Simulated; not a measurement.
# Se4YPdBi2, PBE +U: a self-consistent calculation at fixed positions

Program: an electronic-structure code (development build), plane waves with its own PAW datasets. The cell is a known structure type with other elements put in, at an estimated volume. It was generated, and needn't be a real material.

## Input

Lengths are in Å, energies in eV and positions fractional. Keys for the starting density, mixing and convergence are left out.

```yaml
crystal:
  lattice:
    - [4.269589, 0.0, 0.0]
    - [0.0, 4.269589, 0.0]
    - [0.0, 0.0, 9.855115]
  atoms:
    - { symbol: Se, position: [0.5, 0.0, 0.846] }
    - { symbol: Se, position: [0.0, 0.5, 0.846] }
    - { symbol: Se, position: [0.5, 0.0, 0.154] }
    - { symbol: Se, position: [0.0, 0.5, 0.154] }
    - { symbol: "Y", position: [0.0, 0.0, 0.0] }
    - { symbol: Pd, position: [0.0, 0.0, 0.5] }
    - { symbol: Bi, position: [0.5, 0.5, 0.7193] }
    - { symbol: Bi, position: [0.5, 0.5, 0.2807] }
kpoints:
  mp_grid: { grid: [4, 4, 2], shift: [0.5, 0.5, 0.0] }
magnetization:
  spin_polarized: true
scf:
  occupations: { method: fermi_dirac }
hamiltonian:
  pseudopotentials: { kind: paw }
  xc: pbe
  hubbard:
    projectors: all-electron-ortho-atomic
    sites: [{ species: Pd, l: d, u_eff: 1.93 }]
    double_counting: amf
total_charge: 1
basis:
  ecutwfc: 420
```

## Result

- Free energy: -57497.1498 eV per cell, -7187.1437 eV per atom (its zero depends on the PAW datasets)
- Energy extrapolated to zero smearing: -57497.0818 eV per cell
- Valence electrons: 122
- k-points at the start of the run: 6
- Spin: collinear, with every site's spin moment under 0.01 μB

Electrons near each atom are the smooth valence density's integral over a sphere (radii in Å: Se 1.40, Y 1.40, Pd 1.40, Bi 1.40). The spheres may overlap, only waves up to 11 Å⁻¹ are summed, and the values aren't ionic charges.

| Atom | Electrons |
|---|---|
| Se 1 | 15.54 |
| Se 2 | 15.54 |
| Se 3 | 15.54 |
| Se 4 | 15.54 |
| Y 5 | 9.48 |
| Pd 6 | 16.86 |
| Bi 7 | 13.09 |
| Bi 8 | 13.09 |

Eigenvalues of the Hubbard occupation matrices (spin up; spin down):

- Pd 6 4d: 0.96 0.96 0.96 0.96 0.98; 0.96 0.96 0.96 0.96 0.98

Long-wave Fourier components of the smooth valence density, as its integral over the cell times exp(-iG·r), in electrons:

| h k l | d, Å | Re | Im |
|---|---|---|---|
| 0 0 1 | 9.855 | 22.3 | 0.00 |
| 0 0 2 | 4.928 | -17.4 | 0.00 |
| 0 1 0 | 4.270 | 0.82 | 0.00 |
| 1 0 0 | 4.270 | 0.82 | 0.00 |
| 0 1 1 | 3.918 | -3.01 | 0.00 |
| 0 1 -1 | 3.918 | -3.01 | 0.00 |
| 1 0 1 | 3.918 | -3.01 | 0.00 |
| 1 0 -1 | 3.918 | -3.01 | 0.00 |
| 0 0 3 | 3.285 | -42.2 | 0.00 |
| 0 1 2 | 3.227 | 33.8 | 0.00 |
| 0 1 -2 | 3.227 | 33.8 | 0.00 |
| 1 0 2 | 3.227 | 33.8 | 0.00 |
| 1 0 -2 | 3.227 | 33.8 | 0.00 |
| 1 1 0 | 3.019 | -11.0 | 0.00 |

This state isn't known to be the ground state.
